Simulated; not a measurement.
# H7Co2Mg4, r2SCAN: a self-consistent calculation at fixed positions

Program: an electronic-structure code (development build), plane waves with its own PAW datasets. The cell is a crystal's, with a point defect. It was generated, and needn't be a real material.

## Input

Lengths are in Å, energies in eV and positions fractional. Keys for the starting density, mixing and convergence are left out.

```yaml
crystal:
  lattice:
    - [3.435346, 3.917558, 0.021646]
    - [3.412297, -3.898362, -0.093088]
    - [0.049192, -0.065797, -4.799646]
  atoms:
    - { symbol: H, position: [0.280112, 0.735293, 0.521094] }
    - { symbol: H, position: [0.717696, 0.279389, 0.014745] }
    - { symbol: H, position: [0.722684, 0.276874, 0.476618] }
    - { symbol: H, position: [0.267648, 0.717567, 0.975171] }
    - { symbol: Co, position: [0.140166, 0.869356, 0.749343] }
    - { symbol: Co, position: [0.86239, 0.117103, 0.266526] }
    - { symbol: H, position: [0.122225, 0.353155, 0.254359] }
    - { symbol: H, position: [0.64675, 0.880607, 0.239296] }
    - { symbol: H, position: [0.354146, 0.118023, 0.748709] }
    - { symbol: Mg, position: [0.642504, 0.93136, 0.735504] }
    - { symbol: Mg, position: [0.367179, 0.068094, 0.240211] }
    - { symbol: Mg, position: [0.926803, 0.650966, 0.251745] }
    - { symbol: Mg, position: [0.062099, 0.3618, 0.760678] }
kpoints:
  mp_grid: { grid: [4, 4, 4], shift: [0.0, 0.5, 0.5] }
magnetization:
  spin_polarized: false
scf:
  occupations: { method: fermi_dirac }
  lower_state_search: "off"
hamiltonian:
  pseudopotentials: { kind: paw }
  xc: r2scan
basis:
  ecutwfc: 500
```

## Result

- Free energy: -18082.4345 eV per cell, -1390.9565 eV per atom (its zero depends on the PAW datasets)
- Energy extrapolated to zero smearing: -18082.3885 eV per cell
- Valence electrons: 81
- k-points at the start of the run: 32
- Spin: not polarised

Electrons near each atom are the smooth valence density's integral over a sphere (radii in Å: H 0.66, Co 1.39, Mg 1.40). The spheres may overlap, only waves up to 11 Å⁻¹ are summed, and the values aren't ionic charges.

| Atom | Electrons |
|---|---|
| H 1 | 0.70 |
| H 2 | 0.67 |
| H 3 | 0.70 |
| H 4 | 0.72 |
| Co 5 | 17.28 |
| Co 6 | 17.31 |
| H 7 | 0.69 |
| H 8 | 0.75 |
| H 9 | 0.73 |
| Mg 10 | 9.10 |
| Mg 11 | 9.11 |
| Mg 12 | 9.09 |
| Mg 13 | 9.02 |

Long-wave Fourier components of the smooth valence density, as its integral over the cell times exp(-iG·r), in electrons:

| h k l | d, Å | Re | Im |
|---|---|---|---|
| 1 0 0 | 5.165 | 23.3 | 0.11 |
| 0 1 0 | 5.134 | 27.1 | 0.80 |
| 0 0 1 | 4.797 | -1.39 | -0.65 |
| 1 -1 0 | 3.907 | -13.1 | 0.58 |
| 0 1 1 | 3.567 | -15.2 | -0.82 |
| 1 0 -1 | 3.521 | -17.1 | -2.02 |
| 1 0 1 | 3.510 | 16.2 | -2.19 |
| 0 1 -1 | 3.447 | 11.7 | 0.85 |
| 1 1 0 | 3.423 | 0.78 | 1.35 |
| 1 -1 -1 | 3.072 | 0.03 | 0.24 |
| 1 -1 1 | 2.988 | -0.20 | -3.77 |
| 1 1 1 | 2.814 | 1.57 | 0.19 |
| 1 1 -1 | 2.760 | -4.49 | -1.64 |
| 2 0 0 | 2.583 | -0.07 | 0.17 |

This state isn't known to be the ground state.
